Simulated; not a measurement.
# Cr2Te2, PBE +U: a self-consistent calculation at fixed positions

Program: an electronic-structure code (development build), plane waves with its own PAW datasets. The cell is a known structure type with other elements put in, at an estimated volume. It was generated, and needn't be a real material.

## Input

Lengths are in Å, energies in eV and positions fractional. Keys for the starting density, mixing and convergence are left out.

```yaml
crystal:
  lattice:
    - [2.86651581, 2.86651581, 0.0]
    - [-2.86651581, 2.86651581, 0.0]
    - [0.0, 0.0, 5.73303161]
  atoms:
    - { symbol: Cr, position: [0.0, 0.0, 0.0], spin: 4.0 }
    - { symbol: Cr, position: [0.5, 0.5, 0.5], spin: 4.0 }
    - { symbol: Te, position: [0.0, 0.0, 0.5] }
    - { symbol: Te, position: [0.5, 0.5, 0.0] }
kpoints:
  mp_grid: { grid: [5, 5, 3], shift: [0.5, 0.5, 0.0] }
magnetization:
  spin_polarized: true
scf:
  occupations: { method: fermi_dirac }
hamiltonian:
  pseudopotentials: { kind: paw }
  xc: pbe
  hubbard:
    projectors: all-electron-ortho-atomic
    sites: [{ species: Cr, l: d, u_eff: 5.43 }]
basis:
  ecutwfc: 420
```

## Result

- Free energy: -20711.8510 eV per cell, -5177.9628 eV per atom (its zero depends on the PAW datasets)
- Energy extrapolated to zero smearing: -20711.8242 eV per cell
- Valence electrons: 60
- k-points at the start of the run: 12
- Spin: collinear
- Total spin moment of the cell: about 8.0 μB

Electrons near each atom are the smooth valence density's integral over a sphere (radii in Å: Cr 1.40, Te 1.40). The spheres may overlap, only waves up to 11 Å⁻¹ are summed, and the values aren't ionic charges. The spin moments are the program's own, from other spheres that don't overlap.

| Atom | Electrons | Spin moment, μB |
|---|---|---|
| Cr 1 | 13.02 | 4.09 |
| Cr 2 | 13.02 | 4.09 |
| Te 3 | 14.20 | -0.35 |
| Te 4 | 14.20 | -0.35 |

Long-wave Fourier components of the smooth valence density, as its integral over the cell times exp(-iG·r), in electrons:

| h k l | d, Å | Re | Im |
|---|---|---|---|
| 0 1 1 | 3.310 | -0.42 | 0.00 |
| 0 1 -1 | 3.310 | -0.42 | 0.00 |
| 1 0 1 | 3.310 | -0.42 | 0.00 |
| 1 0 -1 | 3.310 | -0.42 | 0.00 |
| 1 1 0 | 2.866 | 36.3 | 0.00 |
| 1 -1 0 | 2.866 | 36.3 | 0.00 |
| 0 0 2 | 2.866 | 36.3 | 0.00 |
| 0 2 0 | 2.027 | 25.8 | 0.00 |
| 2 0 0 | 2.027 | 25.8 | 0.00 |
| 1 1 2 | 2.027 | 25.8 | 0.00 |
| 1 1 -2 | 2.027 | 25.8 | 0.00 |
| 1 -1 2 | 2.027 | 25.8 | 0.00 |
| 1 -1 -2 | 2.027 | 25.8 | 0.00 |
| 1 2 1 | 1.729 | 1.69 | 0.00 |

This state isn't known to be the ground state.
